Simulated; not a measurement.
# N2Co2O6, PBE with on-site exact exchange: a self-consistent calculation at fixed positions

Program: an electronic-structure code (development build), plane waves with its own PAW datasets. The cell is a known structure type with other elements put in, at an estimated volume. It was generated, and needn't be a real material.

## Input

Lengths are in Å, energies in eV and positions fractional. Keys for the starting density, mixing and convergence are left out.

```yaml
crystal:
  lattice:
    - [-3.31348815, -2.36029687, 2.36837071]
    - [0.0, 0.0, 4.73674141]
    - [-3.31348815, 2.36029687, 2.36837071]
  atoms:
    - { symbol: "N", position: [0.0, 0.0, 0.0] }
    - { symbol: "N", position: [0.5, 0.5, 0.5] }
    - { symbol: Co, position: [0.25, 0.2643, 0.25] }
    - { symbol: Co, position: [0.75, 0.7643, 0.75] }
    - { symbol: O, position: [0.0, 0.489, 0.0] }
    - { symbol: O, position: [0.5, 0.989, 0.5] }
    - { symbol: O, position: [0.4939, 0.49833, 0.0061] }
    - { symbol: O, position: [0.9939, 0.99833, 0.5061] }
    - { symbol: O, position: [0.0061, 0.49833, 0.4939] }
    - { symbol: O, position: [0.5061, 0.99833, 0.9939] }
kpoints:
  mp_grid: { grid: [5, 5, 5], shift: [0.5, 0.0, 0.5] }
magnetization:
  spin_polarized: true
scf:
  occupations: { method: fermi_dirac }
hamiltonian:
  pseudopotentials: { kind: paw }
  xc: pbe
  hubbard:
    projectors: all-electron-ortho-atomic
    sites: [{ species: Co, l: d, exx: { coeff: 0.26 } }]
basis:
  ecutwfc: 420
```

## Result

- Free energy: -14372.8513 eV per cell, -1437.2851 eV per atom (its zero depends on the PAW datasets)
- Energy extrapolated to zero smearing: -14372.7731 eV per cell
- Valence electrons: 80
- k-points at the start of the run: 27
- Spin: collinear
- Total spin moment of the cell: about 0.0 μB

Electrons near each atom are the smooth valence density's integral over a sphere (radii in Å: N 1.02, Co 1.39, O 0.95). The spheres may overlap, only waves up to 11 Å⁻¹ are summed, and the values aren't ionic charges. The spin moments are the program's own, from other spheres that don't overlap.

| Atom | Electrons | Spin moment, μB |
|---|---|---|
| N 1 | 4.08 | 1.36 |
| N 2 | 4.08 | 1.36 |
| Co 3 | 21.50 | -0.61 |
| Co 4 | 21.50 | -0.61 |
| O 5 | 5.85 | -0.22 |
| O 6 | 5.85 | -0.22 |
| O 7 | 5.85 | -0.23 |
| O 8 | 5.85 | -0.23 |
| O 9 | 5.85 | -0.23 |
| O 10 | 5.85 | -0.23 |

Long-wave Fourier components of the smooth valence density, as its integral over the cell times exp(-iG·r), in electrons:

| h k l | d, Å | Re | Im |
|---|---|---|---|
| 0 1 1 | 3.344 | -28.3 | 2.40 |
| 1 1 0 | 3.344 | -28.3 | 2.40 |
| 1 0 1 | 3.313 | -28.3 | 0.00 |
| 1 2 1 | 2.368 | 18.6 | -3.19 |
| 1 0 -1 | 2.360 | 19.0 | 0.00 |
| 0 1 -1 | 2.354 | 18.8 | -3.01 |
| 1 1 2 | 2.354 | 18.8 | -3.01 |
| 1 -1 0 | 2.354 | 18.8 | 3.01 |
| 2 1 1 | 2.354 | 18.8 | -3.01 |
| 0 2 0 | 1.927 | 2.61 | 4.40 |
| 2 2 2 | 1.927 | 2.61 | 4.40 |
| 0 0 2 | 1.922 | 2.30 | 0.00 |
| 2 0 0 | 1.922 | 2.30 | 0.00 |
| 0 2 2 | 1.672 | 31.9 | -2.02 |

This state isn't known to be the ground state.
